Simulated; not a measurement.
# K4O6Pb4, r2SCAN: a self-consistent calculation at fixed positions

Program: an electronic-structure code (development build), plane waves with its own PAW datasets. The cell is strained, with displaced atoms. It was generated, and needn't be a real material.

## Input

Lengths are in Å, energies in eV and positions fractional. Keys for the starting density, mixing and convergence are left out.

```yaml
crystal:
  lattice:
    - [-4.168192, 4.171171, 4.172963]
    - [4.172015, -4.173246, 4.178861]
    - [4.170062, 4.175117, -4.175038]
  atoms:
    - { symbol: K, position: [0.046564, 0.067117, 0.0588] }
    - { symbol: K, position: [0.500644, 0.998045, 0.466282] }
    - { symbol: K, position: [0.466321, 0.497158, 0.006065] }
    - { symbol: K, position: [0.993813, 0.443336, 0.49508] }
    - { symbol: O, position: [0.2443, 0.544677, 0.29281] }
    - { symbol: O, position: [0.736762, 0.956127, 0.202218] }
    - { symbol: O, position: [0.283756, 0.233907, 0.533544] }
    - { symbol: O, position: [0.20847, 0.749356, 0.953454] }
    - { symbol: O, position: [0.546785, 0.296792, 0.247142] }
    - { symbol: O, position: [0.947692, 0.220102, 0.747389] }
    - { symbol: Pb, position: [0.520519, 0.514968, 0.510877] }
    - { symbol: Pb, position: [0.491563, 0.984241, 0.99709] }
    - { symbol: Pb, position: [0.990714, 0.496107, 0.994865] }
    - { symbol: Pb, position: [0.004812, 0.992335, 0.500602] }
kpoints:
  mp_grid: { grid: [3, 3, 3], shift: [0.0, 0.0, 0.0] }
magnetization:
  spin_polarized: false
scf:
  occupations: { method: fermi_dirac }
  lower_state_search: "off"
hamiltonian:
  pseudopotentials: { kind: paw }
  xc: r2scan
basis:
  ecutwfc: 500
```

## Result

- Free energy: -57268.2131 eV per cell, -4090.5866 eV per atom (its zero depends on the PAW datasets)
- Energy extrapolated to zero smearing: -57268.2131 eV per cell
- Valence electrons: 128
- k-points at the start of the run: 14
- Spin: not polarised

Electrons near each atom are the smooth valence density's integral over a sphere (radii in Å: K 1.40, O 0.95, Pb 1.40). The spheres may overlap, only waves up to 11 Å⁻¹ are summed, and the values aren't ionic charges.

| Atom | Electrons |
|---|---|
| K 1 | 7.88 |
| K 2 | 7.88 |
| K 3 | 7.88 |
| K 4 | 7.89 |
| O 5 | 5.67 |
| O 6 | 5.71 |
| O 7 | 5.68 |
| O 8 | 5.72 |
| O 9 | 5.68 |
| O 10 | 5.70 |
| Pb 11 | 12.06 |
| Pb 12 | 12.36 |
| Pb 13 | 12.26 |
| Pb 14 | 12.13 |

Long-wave Fourier components of the smooth valence density, as the integral over the cell of the density times exp(-iG·r), in electrons:

| h k l | d, Å | Re | Im |
|---|---|---|---|
| 0 1 -1 | 5.905 | -0.50 | 11.3 |
| 0 1 0 | 5.905 | -0.22 | -11.1 |
| 1 0 0 | 5.902 | -0.14 | -9.76 |
| 0 0 1 | 5.902 | -0.22 | -11.4 |
| 1 0 -1 | 5.899 | -0.31 | -11.2 |
| 1 -1 0 | 5.899 | -1.53 | 11.4 |
| 1 1 -1 | 4.176 | -23.4 | 0.43 |
| 1 -1 1 | 4.173 | -23.0 | 0.03 |
| 1 -1 -1 | 4.171 | -23.9 | 2.75 |
| 0 2 -1 | 3.410 | -3.75 | 10.4 |
| 1 1 0 | 3.409 | 3.18 | 2.72 |
| 1 1 -2 | 3.408 | -4.37 | -11.4 |
| 1 -2 1 | 3.408 | -2.69 | -4.68 |
| 0 1 -2 | 3.408 | 5.53 | 10.4 |

This state isn't known to be the ground state.
